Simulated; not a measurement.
# Tb2Ge2, a composed functional: a self-consistent calculation at fixed positions

Program: an electronic-structure code (development build), plane waves with its own PAW datasets. The cell is a known structure type with other elements put in, then strained and with its atoms displaced. It was generated, and needn't be a real material.

## Input

Lengths are in Å, energies in eV and positions fractional. Keys for the starting density, mixing and convergence are left out.

```yaml
crystal:
  lattice:
    - [4.766103, -0.037791, -0.015563]
    - [-0.037791, 4.795746, -0.004714]
    - [-0.014924, -0.00452, 4.636507]
  atoms:
    - { symbol: Tb, position: [0.031824, 0.528536, 0.512085] }
    - { symbol: Tb, position: [0.4567, 0.043895, 0.486065] }
    - { symbol: Ge, position: [0.022457, 0.000439, 0.955525] }
    - { symbol: Ge, position: [0.496655, 0.520057, 0.94018] }
kpoints:
  mp_grid: { grid: [4, 4, 4], shift: [0.0, 0.5, 0.5] }
magnetization:
  spin_polarized: false
scf:
  occupations: { method: fermi_dirac }
  lower_state_search: "off"
hamiltonian:
  pseudopotentials: { kind: paw }
  xc: { exchange: rpbe, correlation: lda }
basis:
  ecutwfc: 420
```

## Result

- Free energy: -28724.9918 eV per cell, -7181.2480 eV per atom (its zero depends on the PAW datasets)
- Energy extrapolated to zero smearing: -28724.6575 eV per cell
- Valence electrons: 66
- k-points at the start of the run: 32
- Spin: not polarised

Electrons near each atom are the smooth valence density's integral over a sphere (radii in Å: Tb 1.40, Ge 1.40). The spheres may overlap, only waves up to 11 Å⁻¹ are summed, and the values aren't ionic charges.

| Atom | Electrons |
|---|---|
| Tb 1 | 16.92 |
| Tb 2 | 16.92 |
| Ge 3 | 12.81 |
| Ge 4 | 12.81 |

Long-wave Fourier components of the smooth valence density, as its integral over the cell times exp(-iG·r), in electrons:

| h k l | d, Å | Re | Im |
|---|---|---|---|
| 0 1 0 | 4.795 | -0.24 | 0.04 |
| 1 0 0 | 4.766 | 0.14 | -9.06 |
| 0 0 1 | 4.636 | -7.52 | 7.48 |
| 1 -1 0 | 3.407 | -2.91 | -6.32 |
| 1 1 0 | 3.354 | -3.75 | 2.15 |
| 0 1 -1 | 3.337 | 1.61 | 5.27 |
| 1 0 -1 | 3.334 | -0.40 | 3.30 |
| 0 1 1 | 3.330 | -0.26 | -0.56 |
| 1 0 1 | 3.312 | 0.41 | 5.34 |
| 1 -1 -1 | 2.750 | 38.0 | -0.34 |
| 1 -1 1 | 2.741 | 36.6 | 11.3 |
| 1 1 -1 | 2.725 | 37.5 | -12.2 |
| 1 1 1 | 2.710 | 38.1 | -0.18 |
| 0 2 0 | 2.398 | 33.8 | -10.6 |

This state isn't known to be the ground state.
